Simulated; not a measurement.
# Bi2Ag2K4, a composed functional: a self-consistent calculation at fixed positions

Program: an electronic-structure code (development build), plane waves with its own PAW datasets. The cell is a known structure type with other elements put in, at an estimated volume, with no exact symmetry. It was generated, and needn't be a real material.

## Input

Lengths are in Å, energies in eV and positions fractional. Keys for the starting density, mixing and convergence are left out.

```yaml
crystal:
  lattice:
    - [5.2621262, 4.00922681, 0.14665078]
    - [5.25903634, -4.00533373, 0.12972007]
    - [-0.16566507, -0.01278856, -6.32037946]
  atoms:
    - { symbol: Bi, position: [0.227603, 0.80202, 0.763752] }
    - { symbol: Bi, position: [0.761171, 0.251383, 0.259176] }
    - { symbol: Ag, position: [0.491802, 0.47911, 0.020122] }
    - { symbol: Ag, position: [0.511581, 0.48523, 0.508277] }
    - { symbol: K, position: [0.659587, 0.972434, 0.730616] }
    - { symbol: K, position: [0.310621, 0.037203, 0.203776] }
    - { symbol: K, position: [0.933846, 0.696328, 0.277507] }
    - { symbol: K, position: [0.0291, 0.321855, 0.798081] }
kpoints:
  mp_grid: { grid: [3, 3, 3], shift: [0.0, 0.0, 0.5] }
magnetization:
  spin_polarized: false
scf:
  occupations: { method: fermi_dirac }
  lower_state_search: "off"
hamiltonian:
  pseudopotentials: { kind: paw }
  xc: { exchange: r2scan, correlation: pbe }
basis:
  ecutwfc: 500
```

## Result

- Free energy: -46197.9638 eV per cell, -5774.7455 eV per atom (its zero depends on the PAW datasets)
- Energy extrapolated to zero smearing: -46197.9637 eV per cell
- Valence electrons: 104
- k-points at the start of the run: 14
- Spin: not polarised

Electrons near each atom are the smooth valence density's integral over a sphere (radii in Å: Bi 1.40, Ag 1.40, K 1.40). The spheres may overlap, only waves up to 11 Å⁻¹ are summed, and the values aren't ionic charges.

| Atom | Electrons |
|---|---|
| Bi 1 | 12.98 |
| Bi 2 | 13.14 |
| Ag 3 | 18.14 |
| Ag 4 | 18.12 |
| K 5 | 7.85 |
| K 6 | 7.86 |
| K 7 | 7.85 |
| K 8 | 7.85 |

Long-wave Fourier components of the smooth valence density, as the integral over the cell of the density times exp(-iG·r), in electrons:

| h k l | d, Å | Re | Im |
|---|---|---|---|
| 1 0 0 | 6.375 | -24.1 | 1.45 |
| 0 1 0 | 6.371 | -21.1 | -4.61 |
| 0 0 1 | 6.314 | 2.45 | -1.23 |
| 1 1 0 | 5.255 | 38.8 | -0.94 |
| 1 0 -1 | 4.567 | -13.7 | -7.84 |
| 0 1 -1 | 4.550 | 13.9 | -7.01 |
| 0 1 1 | 4.422 | -11.5 | 2.05 |
| 1 0 1 | 4.409 | 14.9 | -5.73 |
| 1 1 -1 | 4.147 | -2.23 | -0.73 |
| 1 -1 0 | 4.007 | 5.47 | -8.36 |
| 1 1 1 | 3.939 | 0.30 | -3.29 |
| 1 -1 -1 | 3.390 | 15.7 | 4.39 |
| 1 -1 1 | 3.377 | -16.9 | -2.12 |
| 2 1 0 | 3.211 | -38.3 | -4.62 |

This state isn't known to be the ground state.
